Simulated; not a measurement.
# I2Li2O4H8, PBE: a self-consistent calculation at fixed positions

Program: an electronic-structure code (development build), plane waves with its own PAW datasets. The cell comes from a database entry, at a slightly scaled volume.

## Input

Lengths are in Å, energies in eV and positions fractional. Keys for the starting density, mixing and convergence are left out.

```yaml
crystal:
  lattice:
    - [5.498683, 0.0, 0.0]
    - [2.693064, 6.350636, 0.0]
    - [1.133188, 3.11461, 6.196393]
  atoms:
    - { symbol: I, position: [0.25309, 0.13252, 0.22338] }
    - { symbol: I, position: [0.74691, 0.86748, 0.77662] }
    - { symbol: Li, position: [0.297, 0.406, 0.48] }
    - { symbol: Li, position: [0.703, 0.594, 0.52] }
    - { symbol: O, position: [0.985, 0.7067, 0.308] }
    - { symbol: O, position: [0.015, 0.2933, 0.692] }
    - { symbol: O, position: [0.606, 0.4825, 0.3072] }
    - { symbol: O, position: [0.394, 0.5175, 0.6928] }
    - { symbol: H, position: [0.979161, 0.710554, 0.167861] }
    - { symbol: H, position: [0.020839, 0.289446, 0.832139] }
    - { symbol: H, position: [0.071801, 0.81468, 0.287168] }
    - { symbol: H, position: [0.928199, 0.18532, 0.712832] }
    - { symbol: H, position: [0.564661, 0.62891, 0.172618] }
    - { symbol: H, position: [0.435339, 0.37109, 0.827382] }
    - { symbol: H, position: [0.72709, 0.363156, 0.263887] }
    - { symbol: H, position: [0.27291, 0.636844, 0.736113] }
kpoints:
  mp_grid: { grid: [4, 3, 3], shift: [0.0, 0.0, 0.0] }
magnetization:
  spin_polarized: false
scf:
  occupations: { method: fermi_dirac }
  lower_state_search: "off"
hamiltonian:
  pseudopotentials: { kind: paw }
  xc: pbe
basis:
  ecutwfc: 420
```

## Result

- Free energy: -17839.5388 eV per cell, -1114.9712 eV per atom (its zero depends on the PAW datasets)
- Energy extrapolated to zero smearing: -17839.5388 eV per cell
- Valence electrons: 72
- k-points at the start of the run: 19
- Spin: not polarised

Electrons near each atom are the smooth valence density's integral over a sphere (radii in Å: I 1.40, Li 1.40, O 0.95, H 0.66). The spheres may overlap, only waves up to 11 Å⁻¹ are summed, and the values aren't ionic charges.

| Atom | Electrons |
|---|---|
| I 1 | 15.12 |
| I 2 | 15.12 |
| Li 3 | 3.03 |
| Li 4 | 3.03 |
| O 5 | 6.00 |
| O 6 | 6.00 |
| O 7 | 6.00 |
| O 8 | 6.00 |
| H 9 | 1.02 |
| H 10 | 1.02 |
| H 11 | 1.02 |
| H 12 | 1.02 |
| H 13 | 1.02 |
| H 14 | 1.02 |
| H 15 | 1.01 |
| H 16 | 1.01 |

Long-wave Fourier components of the smooth valence density, as its integral over the cell times exp(-iG·r), in electrons:

| h k l | d, Å | Re | Im |
|---|---|---|---|
| 0 0 1 | 6.196 | -7.04 | 0.00 |
| 0 1 0 | 5.674 | -0.42 | 0.00 |
| 0 1 1 | 5.629 | 1.43 | 0.00 |
| 1 0 0 | 5.060 | 1.65 | 0.00 |
| 1 1 0 | 4.717 | -14.4 | 0.00 |
| 1 1 1 | 4.601 | -17.0 | 0.00 |
| 1 0 -1 | 3.974 | 17.0 | 0.00 |
| 1 0 1 | 3.867 | -16.4 | 0.00 |
| 0 1 -1 | 3.478 | 17.0 | 0.00 |
| 0 1 2 | 3.447 | -16.7 | 0.00 |
| 1 2 1 | 3.339 | 0.81 | 0.00 |
| 1 -1 -1 | 3.262 | 30.1 | 0.00 |
| 1 1 -1 | 3.248 | 6.29 | 0.00 |
| 1 -1 0 | 3.240 | 24.0 | 0.00 |

This state isn't known to be the ground state.
